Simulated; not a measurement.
# La2O6Al2, PBE: a self-consistent calculation at fixed positions

Program: an electronic-structure code (development build), plane waves with its own PAW datasets. The cell is a known structure type with other elements put in, then strained and with its atoms displaced. It was generated, and needn't be a real material.

## Input

Lengths are in Å, energies in eV and positions fractional. Keys for the starting density, mixing and convergence are left out.

```yaml
crystal:
  lattice:
    - [2.761833, 1.768458, 4.282825]
    - [-2.700215, 1.599746, 4.304838]
    - [-0.115299, -3.0793, 4.191235]
  atoms:
    - { symbol: La, position: [0.241339, 0.259501, 0.250694] }
    - { symbol: La, position: [0.754511, 0.749193, 0.742126] }
    - { symbol: O, position: [0.781926, 0.704397, 0.2536] }
    - { symbol: O, position: [0.249293, 0.792981, 0.707208] }
    - { symbol: O, position: [0.707063, 0.257276, 0.777592] }
    - { symbol: O, position: [0.212453, 0.293679, 0.750118] }
    - { symbol: O, position: [0.756561, 0.21563, 0.282504] }
    - { symbol: O, position: [0.291844, 0.755393, 0.210179] }
    - { symbol: Al, position: [0.997377, 0.996172, 0.002548] }
    - { symbol: Al, position: [0.500516, 0.503855, 0.499978] }
kpoints:
  mp_grid: { grid: [4, 4, 4], shift: [0.5, 0.0, 0.5] }
magnetization:
  spin_polarized: false
scf:
  occupations: { method: fermi_dirac }
  lower_state_search: "off"
hamiltonian:
  pseudopotentials: { kind: paw }
  xc: pbe
basis:
  ecutwfc: 420
```

## Result

- Free energy: -16997.2001 eV per cell, -1699.7200 eV per atom (its zero depends on the PAW datasets)
- Energy extrapolated to zero smearing: -16997.2001 eV per cell
- Valence electrons: 64
- k-points at the start of the run: 32
- Spin: not polarised

Electrons near each atom are the smooth valence density's integral over a sphere (radii in Å: La 1.40, O 0.95, Al 1.40). The spheres may overlap, only waves up to 11 Å⁻¹ are summed, and the values aren't ionic charges.

| Atom | Electrons |
|---|---|
| La 1 | 8.22 |
| La 2 | 8.22 |
| O 3 | 5.79 |
| O 4 | 5.79 |
| O 5 | 5.82 |
| O 6 | 5.77 |
| O 7 | 5.78 |
| O 8 | 5.82 |
| Al 9 | 3.59 |
| Al 10 | 4.09 |

Long-wave Fourier components of the smooth valence density, as the integral over the cell of the density times exp(-iG·r), in electrons:

| h k l | d, Å | Re | Im |
|---|---|---|---|
| 1 0 0 | 4.565 | 0.29 | 0.05 |
| 0 0 1 | 4.391 | -0.74 | -0.01 |
| 0 1 0 | 4.378 | -0.89 | -0.03 |
| 1 1 1 | 4.256 | -1.02 | 0.04 |
| 1 1 0 | 3.897 | 0.24 | -0.89 |
| 0 1 1 | 3.843 | 0.28 | -0.10 |
| 1 0 1 | 3.685 | 0.43 | -0.63 |
| 1 0 -1 | 2.817 | -1.47 | -0.14 |
| 1 -1 0 | 2.727 | -1.67 | -0.07 |
| 2 1 1 | 2.685 | -0.83 | -0.43 |
| 0 1 -1 | 2.669 | -1.84 | -0.25 |
| 1 2 1 | 2.662 | -0.73 | -0.26 |
| 1 1 2 | 2.597 | -1.31 | -0.31 |
| 2 1 0 | 2.387 | -6.77 | 0.18 |

This state isn't known to be the ground state.
